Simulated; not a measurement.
# LuO2Yb, r2SCAN: a self-consistent calculation at fixed positions

Program: an electronic-structure code (development build), plane waves with its own PAW datasets. The cell is a known structure type with other elements put in, at an estimated volume. It was generated, and needn't be a real material.

## Input

Lengths are in Å, energies in eV and positions fractional. Keys for the starting density, mixing and convergence are left out.

```yaml
crystal:
  lattice:
    - [1.565987, 2.712362, 0.0]
    - [-1.565987, 2.712362, 0.0]
    - [0.0, -1.808242, 5.890433]
  atoms:
    - { symbol: Lu, position: [0.0, 0.0, 0.0] }
    - { symbol: O, position: [0.223, 0.223, 0.669] }
    - { symbol: O, position: [0.777, 0.777, 0.331] }
    - { symbol: Yb, position: [0.5, 0.5, 0.5] }
kpoints:
  mp_grid: { grid: [7, 7, 3], shift: [0.5, 0.5, 0.0] }
magnetization:
  spin_polarized: false
scf:
  occupations: { method: gaussian, width: 0.0175 }
  lower_state_search: standard
hamiltonian:
  pseudopotentials: { kind: paw }
  xc: r2scan
basis:
  ecutwfc: 500
```

## Result

- Free energy: -29690.7966 eV per cell, -7422.6991 eV per atom (its zero depends on the PAW datasets)
- Energy extrapolated to zero smearing: -29690.7962 eV per cell
- Valence electrons: 61
- k-points at the start of the run: 44
- Spin: not polarised

Electrons near each atom are the smooth valence density's integral over a sphere (radii in Å: Lu 1.40, O 0.95, Yb 1.40). The spheres may overlap, only waves up to 11 Å⁻¹ are summed, and the values aren't ionic charges.

| Atom | Electrons |
|---|---|
| Lu 1 | 23.03 |
| O 2 | 5.86 |
| O 3 | 5.86 |
| Yb 4 | 23.13 |

Long-wave Fourier components of the smooth valence density, as its integral over the cell times exp(-iG·r), in electrons:

| h k l | d, Å | Re | Im |
|---|---|---|---|
| 0 0 1 | 5.890 | -4.57 | 0.00 |
| 0 0 2 | 2.945 | 28.9 | 0.00 |
| 1 1 -1 | 2.681 | 2.03 | 0.00 |
| 0 1 0 | 2.681 | 2.02 | 0.00 |
| 1 0 0 | 2.681 | 2.02 | 0.00 |
| 0 1 -1 | 2.593 | 22.9 | 0.00 |
| 1 0 -1 | 2.593 | 22.9 | 0.00 |
| 1 1 0 | 2.593 | 22.9 | 0.00 |
| 0 1 1 | 2.312 | 33.7 | 0.00 |
| 1 0 1 | 2.312 | 33.7 | 0.00 |
| 1 1 -2 | 2.312 | 33.7 | 0.00 |
| 1 1 1 | 2.152 | 5.81 | 0.00 |
| 0 1 -2 | 2.152 | 5.81 | 0.00 |
| 1 0 -2 | 2.152 | 5.81 | 0.00 |

This state isn't known to be the ground state.
